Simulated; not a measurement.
# La2AuO4, a composed functional: a self-consistent calculation at fixed positions

Program: an electronic-structure code (development build), plane waves with its own PAW datasets. The cell is a known structure type with other elements put in, at an estimated volume. It was generated, and needn't be a real material.

## Input

Lengths are in Å, energies in eV and positions fractional. Keys for the starting density, mixing and convergence are left out.

```yaml
crystal:
  lattice:
    - [0.0, 4.094053, 0.0]
    - [4.094053, 0.0, 0.0]
    - [2.047026, 2.047026, -6.37077]
  atoms:
    - { symbol: La, position: [0.351, 0.351, 0.298] }
    - { symbol: La, position: [0.649, 0.649, 0.702] }
    - { symbol: Au, position: [0.0, 0.0, 0.0] }
    - { symbol: O, position: [0.5, 0.0, 0.0] }
    - { symbol: O, position: [0.0, 0.5, 0.0] }
    - { symbol: O, position: [0.75, 0.25, 0.5] }
    - { symbol: O, position: [0.25, 0.75, 0.5] }
kpoints:
  mp_grid: { grid: [3, 3, 2], shift: [0, 0, 0] }
magnetization:
  spin_polarized: false
scf:
  occupations: { method: cold, width: 0.0149 }
hamiltonian:
  pseudopotentials: { kind: paw }
  xc: { exchange: pbesol, correlation: pbesol, exx: { coeff: 0.162 } }
basis:
  ecutwfc: 420
```

## Result

The hybrid ran on the mesh above. Its free energy and density were then corrected to a 5×5×3 mesh, by adding the change that a PBEsol run showed between the two meshes.

- Free energy: -27647.1463 eV per cell, -3949.5923 eV per atom (its zero depends on the PAW datasets)
- Valence electrons: 65
- k-points at the start of the run: 8
- Spin: not polarised

Electrons near each atom are the smooth valence density's integral over a sphere (radii in Å: La 1.40, Au 1.40, O 0.95). The spheres may overlap, only waves up to 11 Å⁻¹ are summed, and the values aren't ionic charges.

| Atom | Electrons |
|---|---|
| La 1 | 8.19 |
| La 2 | 8.19 |
| Au 3 | 18.20 |
| O 4 | 5.68 |
| O 5 | 5.68 |
| O 6 | 5.69 |
| O 7 | 5.69 |

Long-wave Fourier components of the smooth valence density, as its integral over the cell times exp(-iG·r), in electrons:

| h k l | d, Å | Re | Im |
|---|---|---|---|
| 0 0 1 | 6.371 | 11.6 | 0.00 |
| 0 1 0 | 3.898 | 7.12 | 0.00 |
| 1 0 0 | 3.898 | 7.12 | 0.00 |
| 1 0 1 | 3.898 | 7.12 | 0.00 |
| 0 1 1 | 3.898 | 7.12 | 0.00 |
| 0 0 2 | 3.185 | 23.7 | 0.00 |
| 0 1 2 | 2.948 | 18.8 | 0.00 |
| 0 1 -1 | 2.948 | 18.8 | 0.00 |
| 1 0 2 | 2.948 | 18.8 | 0.00 |
| 1 0 -1 | 2.948 | 18.8 | 0.00 |
| 1 1 1 | 2.895 | 1.14 | 0.00 |
| 1 -1 0 | 2.895 | 1.14 | 0.00 |
| 1 1 0 | 2.636 | 8.61 | 0.00 |
| 1 1 2 | 2.636 | 8.61 | 0.00 |

This state isn't known to be the ground state.
